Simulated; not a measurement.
# AuTi, PBE: a self-consistent calculation at fixed positions

Program: an electronic-structure code (development build), plane waves with its own PAW datasets. The cell matches entry 1510312 of the Crystallography Open Database, at 0.975 times its volume per atom.

## Input

Lengths are in Å, energies in eV and positions fractional. Keys for the starting density, mixing and convergence are left out.

```yaml
crystal:
  lattice:
    - [3.226396, 0.0, 0.0]
    - [0.0, 3.226396, 0.0]
    - [0.0, 0.0, 3.226396]
  atoms:
    - { symbol: Au, position: [0.0, 0.0, 0.0] }
    - { symbol: Ti, position: [0.5, 0.5, 0.5] }
kpoints:
  mp_grid: { grid: [6, 6, 6], shift: [0.0, 0.0, 0.0] }
magnetization:
  spin_polarized: false
scf:
  occupations: { method: fermi_dirac }
  lower_state_search: "off"
hamiltonian:
  pseudopotentials: { kind: paw }
  xc: pbe
basis:
  ecutwfc: 420
```

## Result

- Free energy: -15649.6635 eV per cell, -7824.8318 eV per atom (its zero depends on the PAW datasets)
- Energy extrapolated to zero smearing: -15649.6131 eV per cell
- Valence electrons: 31
- k-points at the start of the run: 20
- Spin: not polarised

Electrons near each atom are the smooth valence density's integral over a sphere (radii in Å: Au 1.40, Ti 1.40). The spheres may overlap, only waves up to 11 Å⁻¹ are summed, and the values aren't ionic charges.

| Atom | Electrons |
|---|---|
| Au 1 | 18.04 |
| Ti 2 | 10.86 |

Long-wave Fourier components of the smooth valence density, as its integral over the cell times exp(-iG·r), in electrons:

| h k l | d, Å | Re | Im |
|---|---|---|---|
| 0 0 1 | 3.226 | 4.76 | 0.00 |
| 0 1 0 | 3.226 | 4.76 | 0.00 |
| 1 0 0 | 3.226 | 4.76 | 0.00 |
| 0 1 1 | 2.281 | 14.2 | 0.00 |
| 0 1 -1 | 2.281 | 14.2 | 0.00 |
| 1 0 1 | 2.281 | 14.2 | 0.00 |
| 1 0 -1 | 2.281 | 14.2 | 0.00 |
| 1 1 0 | 2.281 | 14.2 | 0.00 |
| 1 -1 0 | 2.281 | 14.2 | 0.00 |
| 1 1 1 | 1.863 | 1.73 | 0.00 |
| 1 1 -1 | 1.863 | 1.73 | 0.00 |
| 1 -1 1 | 1.863 | 1.73 | 0.00 |
| 1 -1 -1 | 1.863 | 1.73 | 0.00 |
| 0 0 2 | 1.613 | 8.02 | 0.00 |

This state isn't known to be the ground state.
